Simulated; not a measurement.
# VO3Pb, PBE +U: a self-consistent calculation at fixed positions

Program: an electronic-structure code (development build), plane waves with its own PAW datasets. The cell is a known structure type with other elements put in, at an estimated volume. It was generated, and needn't be a real material.

## Input

Lengths are in Å, energies in eV and positions fractional. Keys for the starting density, mixing and convergence are left out.

```yaml
crystal:
  lattice:
    - [3.84566617, 0.0, 0.0]
    - [0.0, 3.84566617, 0.0]
    - [0.0, 0.0, 3.84566617]
  atoms:
    - { symbol: V, position: [0.0, 0.0, 0.0], spin: 1.0 }
    - { symbol: O, position: [0.5, 0.0, 0.0] }
    - { symbol: O, position: [0.0, 0.5, 0.0] }
    - { symbol: O, position: [0.0, 0.0, 0.5] }
    - { symbol: Pb, position: [0.5, 0.5, 0.5] }
kpoints:
  mp_grid: { grid: [5, 5, 5], shift: [0.0, 0.0, 0.0] }
magnetization:
  spin_polarized: true
scf:
  occupations: { method: gaussian, width: 0.0169 }
hamiltonian:
  pseudopotentials: { kind: paw }
  xc: pbe
  hubbard:
    projectors: all-electron-ortho-atomic
    sites: [{ species: V, l: d, u_eff: 5.98 }]
basis:
  ecutwfc: 420
```

## Result

- Free energy: -16517.5235 eV per cell, -3303.5047 eV per atom (its zero depends on the PAW datasets)
- Energy extrapolated to zero smearing: -16517.5235 eV per cell
- Valence electrons: 45
- k-points at the start of the run: 63 (the crystal's symmetry wasn't imposed)
- Spin: collinear
- Total spin moment of the cell: about 1.0 μB

Electrons near each atom are the smooth valence density's integral over a sphere (radii in Å: V 1.40, O 0.95, Pb 1.40). The spheres may overlap, only waves up to 11 Å⁻¹ are summed, and the values aren't ionic charges. The spin moments are the program's own, from other spheres that don't overlap.

| Atom | Electrons | Spin moment, μB |
|---|---|---|
| V 1 | 13.33 | 0.86 |
| O 2 | 5.75 | -0.03 |
| O 3 | 5.75 | -0.03 |
| O 4 | 5.75 | -0.03 |
| Pb 5 | 11.85 | 0.00 |

Eigenvalues of the Hubbard occupation matrices (spin up; spin down):

- V 1 3d: 0.21 0.21 0.33 0.33 0.99; 0.11 0.15 0.15 0.29 0.29

Long-wave Fourier components of the smooth valence density, as the integral over the cell of the density times exp(-iG·r), in electrons:

| h k l | d, Å | Re | Im |
|---|---|---|---|
| 0 0 1 | 3.846 | 5.30 | 0.00 |
| 0 1 0 | 3.846 | 5.30 | 0.00 |
| 1 0 0 | 3.846 | 5.30 | 0.00 |
| 0 1 1 | 2.719 | 9.96 | 0.00 |
| 0 1 -1 | 2.719 | 10.1 | 0.00 |
| 1 0 1 | 2.719 | 9.96 | 0.00 |
| 1 0 -1 | 2.719 | 10.1 | 0.00 |
| 1 1 0 | 2.719 | 9.96 | 0.00 |
| 1 -1 0 | 2.719 | 10.1 | 0.00 |
| 1 1 1 | 2.220 | -9.32 | 0.00 |
| 1 1 -1 | 2.220 | -9.22 | 0.00 |
| 1 -1 1 | 2.220 | -9.22 | 0.00 |
| 1 -1 -1 | 2.220 | -9.22 | 0.00 |
| 0 0 2 | 1.923 | 18.0 | 0.00 |

This state isn't known to be the ground state.
